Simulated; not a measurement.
# B2Rh3Gd, revPBE: a self-consistent calculation at fixed positions

Program: an electronic-structure code (development build), plane waves with its own PAW datasets. The cell is a crystal's, with a point defect. It was generated, and needn't be a real material.

## Input

Lengths are in Å, energies in eV and positions fractional. Keys for the starting density, mixing and convergence are left out.

```yaml
crystal:
  lattice:
    - [5.373866, -0.035348, 0.058703]
    - [-2.717545, 4.734465, -0.080953]
    - [0.033811, -0.034319, 3.053919]
  atoms:
    - { symbol: B, position: [0.327179, 0.663563, 0.015572] }
    - { symbol: B, position: [0.664262, 0.332804, 0.003269] }
    - { symbol: Rh, position: [0.998838, 0.006767, 0.99242] }
    - { symbol: Rh, position: [0.502814, 0.011475, 0.521076] }
    - { symbol: Gd, position: [0.49601, 0.488551, 0.515744] }
    - { symbol: Rh, position: [0.996748, 0.497551, 0.503279] }
kpoints:
  mp_grid: { grid: [4, 4, 6], shift: [0.0, 0.0, 0.5] }
magnetization:
  spin_polarized: false
scf:
  occupations: { method: cold, width: 0.2163 }
  lower_state_search: "off"
hamiltonian:
  pseudopotentials: { kind: paw }
  xc: revpbe
basis:
  ecutwfc: 420
```

## Result

- Free energy: -28868.1684 eV per cell, -4811.3614 eV per atom (its zero depends on the PAW datasets)
- Energy extrapolated to zero smearing: -28868.1329 eV per cell
- Valence electrons: 75
- k-points at the start of the run: 48
- Spin: not polarised

Electrons near each atom are the smooth valence density's integral over a sphere (radii in Å: B 1.15, Rh 1.40, Gd 1.40). The spheres may overlap, only waves up to 11 Å⁻¹ are summed, and the values aren't ionic charges.

| Atom | Electrons |
|---|---|
| B 1 | 3.12 |
| B 2 | 3.32 |
| Rh 3 | 15.92 |
| Rh 4 | 16.62 |
| Gd 5 | 16.84 |
| Rh 6 | 16.68 |

Long-wave Fourier components of the smooth valence density, as its integral over the cell times exp(-iG·r), in electrons:

| h k l | d, Å | Re | Im |
|---|---|---|---|
| 0 1 0 | 4.716 | -2.44 | -2.87 |
| 1 -1 0 | 4.694 | -1.90 | -0.84 |
| 1 0 0 | 4.643 | -2.32 | 0.23 |
| 0 0 1 | 3.053 | -18.6 | 3.07 |
| 1 -2 0 | 2.728 | 2.62 | 0.71 |
| 1 1 0 | 2.699 | 2.25 | 1.22 |
| 2 -1 0 | 2.686 | 2.42 | 0.98 |
| 1 -1 1 | 2.595 | 17.9 | 1.40 |
| 0 1 -1 | 2.589 | 17.1 | 0.39 |
| 1 0 1 | 2.560 | 16.9 | -1.50 |
| 1 0 -1 | 2.542 | 17.0 | 1.34 |
| 0 1 1 | 2.537 | 17.2 | 1.66 |
| 1 -1 -1 | 2.525 | 17.1 | 1.39 |
| 0 2 0 | 2.358 | 32.4 | -0.51 |

This state isn't known to be the ground state.
